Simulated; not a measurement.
# Cd, PBE: a self-consistent calculation at fixed positions

Program: an electronic-structure code (development build), plane waves with its own PAW datasets. The cell is a known structure type with other elements put in, then strained and with its atoms displaced. It was generated, and needn't be a real material.

## Input

Lengths are in Å, energies in eV and positions fractional. Keys for the starting density, mixing and convergence are left out.

```yaml
crystal:
  lattice:
    - [0.019679, 2.221374, 2.234075]
    - [2.234991, 0.013797, 2.239957]
    - [2.227617, 2.219881, 0.021172]
  atoms:
    - { symbol: Cd, position: [0.039669, 0.974523, 0.009401] }
kpoints:
  mp_grid: { grid: [7, 7, 7], shift: [0.5, 0.0, 0.0] }
magnetization:
  spin_polarized: false
scf:
  occupations: { method: fermi_dirac, width: 0.0322 }
  lower_state_search: "off"
hamiltonian:
  pseudopotentials: { kind: paw }
  xc: pbe
basis:
  ecutwfc: 420
```

## Result

- Free energy: -8254.4411 eV per cell, -8254.4411 eV per atom (its zero depends on the PAW datasets)
- Energy extrapolated to zero smearing: -8254.4403 eV per cell
- Valence electrons: 20
- k-points at the start of the run: 172
- Spin: not polarised

Electrons near each atom are the smooth valence density's integral over a sphere (radii in Å: Cd 1.40). The spheres may overlap, only waves up to 11 Å⁻¹ are summed, and the values aren't ionic charges.

| Atom | Electrons |
|---|---|
| Cd 1 | 18.71 |

Long-wave Fourier components of the smooth valence density, as its integral over the cell times exp(-iG·r), in electrons:

| h k l | d, Å | Re | Im |
|---|---|---|---|
| 1 1 1 | 2.585 | 11.9 | -1.77 |
| 0 1 0 | 2.564 | 11.8 | 1.90 |
| 1 0 0 | 2.555 | 11.5 | -2.93 |
| 0 0 1 | 2.553 | 11.8 | -0.70 |
| 1 1 0 | 2.226 | 10.4 | -0.93 |
| 0 1 1 | 2.221 | 10.3 | 1.05 |
| 1 0 1 | 2.214 | 9.87 | -3.14 |
| 1 2 1 | 1.582 | 6.51 | 0.08 |
| 2 1 1 | 1.575 | 5.95 | -2.50 |
| 1 1 2 | 1.572 | 6.30 | -1.32 |
| 0 1 -1 | 1.564 | 6.22 | 1.39 |
| 1 -1 0 | 1.564 | 5.84 | -2.54 |
| 1 0 -1 | 1.563 | 6.25 | -1.20 |
| 2 2 1 | 1.349 | 4.51 | -1.09 |

This state isn't known to be the ground state.
